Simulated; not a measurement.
# CoI2, BLYP with spin-orbit coupling: a self-consistent calculation at fixed positions

Program: an electronic-structure code (development build), plane waves with its own PAW datasets. The cell matches entry 9009100 of the Crystallography Open Database, at 1.027 times its volume per atom.

## Input

Lengths are in Å, energies in eV and positions fractional. Keys for the starting density, mixing and convergence are left out.

```yaml
crystal:
  lattice:
    - [1.99765, 3.460031, 0.0]
    - [-1.99765, 3.460031, 0.0]
    - [0.0, 0.0, 6.70928]
  atoms:
    - { symbol: Co, position: [0.0, 0.0, 0.0], spin: 3, spin_axis: [0.3183, -0.49136, 0.81071] }
    - { symbol: I, position: [0.33333, 0.33334, 0.25] }
    - { symbol: I, position: [0.66667, 0.66666, 0.75] }
kpoints:
  mp_grid: { grid: [5, 5, 3], shift: [0.0, 0.0, 0.5] }
magnetization:
  noncollinear: true
  spin_orbit: true
scf:
  occupations: { method: methfessel_paxton, width: 0.02 }
hamiltonian:
  pseudopotentials: { kind: paw_fr }
  xc: blyp
basis:
  ecutwfc: 420
```

## Result

- Free energy: -20202.1315 eV per cell, -6734.0438 eV per atom (its zero depends on the PAW datasets)
- Energy extrapolated to zero smearing: -20202.1316 eV per cell
- Valence electrons: 51
- k-points at the start of the run: 38
- Spin: spinor wavefunctions
- Total spin moment of the cell: about (0.0, -0.4, 2.8) μB

Electrons near each atom are the smooth valence density's integral over a sphere (radii in Å: Co 1.39, I 1.40). The spheres may overlap, only waves up to 11 Å⁻¹ are summed, and the values aren't ionic charges. The spin moments are the program's own, under a smooth weight round each atom that overlaps its neighbours', so an atom can show some of a neighbour's spin and they needn't add up to the total.

| Atom | Electrons | Spin moment (x, y, z), μB |
|---|---|---|
| Co 1 | 15.99 | 0.01, -0.31, 2.19 |
| I 2 | 15.09 | 0.00, -0.02, 0.14 |
| I 3 | 15.09 | 0.00, -0.02, 0.14 |

Long-wave Fourier components of the smooth valence density, as its integral over the cell times exp(-iG·r), in electrons:

| h k l | d, Å | Re | Im |
|---|---|---|---|
| 0 0 1 | 6.709 | 15.8 | 0.00 |
| 0 1 0 | 3.460 | 2.02 | 0.00 |
| 1 0 0 | 3.460 | 2.02 | 0.00 |
| 1 1 0 | 3.460 | 2.01 | 0.00 |
| 0 0 2 | 3.355 | -8.99 | 0.00 |
| 0 1 1 | 3.075 | -5.27 | 0.00 |
| 0 1 -1 | 3.075 | 30.5 | 0.00 |
| 1 0 1 | 3.075 | -5.28 | 0.00 |
| 1 0 -1 | 3.075 | 30.5 | 0.00 |
| 1 1 1 | 3.075 | 30.6 | 0.00 |
| 1 1 -1 | 3.075 | -5.30 | 0.00 |
| 0 1 2 | 2.409 | 19.1 | 0.00 |
| 0 1 -2 | 2.409 | 19.1 | 0.00 |
| 1 0 2 | 2.409 | 19.1 | 0.00 |

This state isn't known to be the ground state.
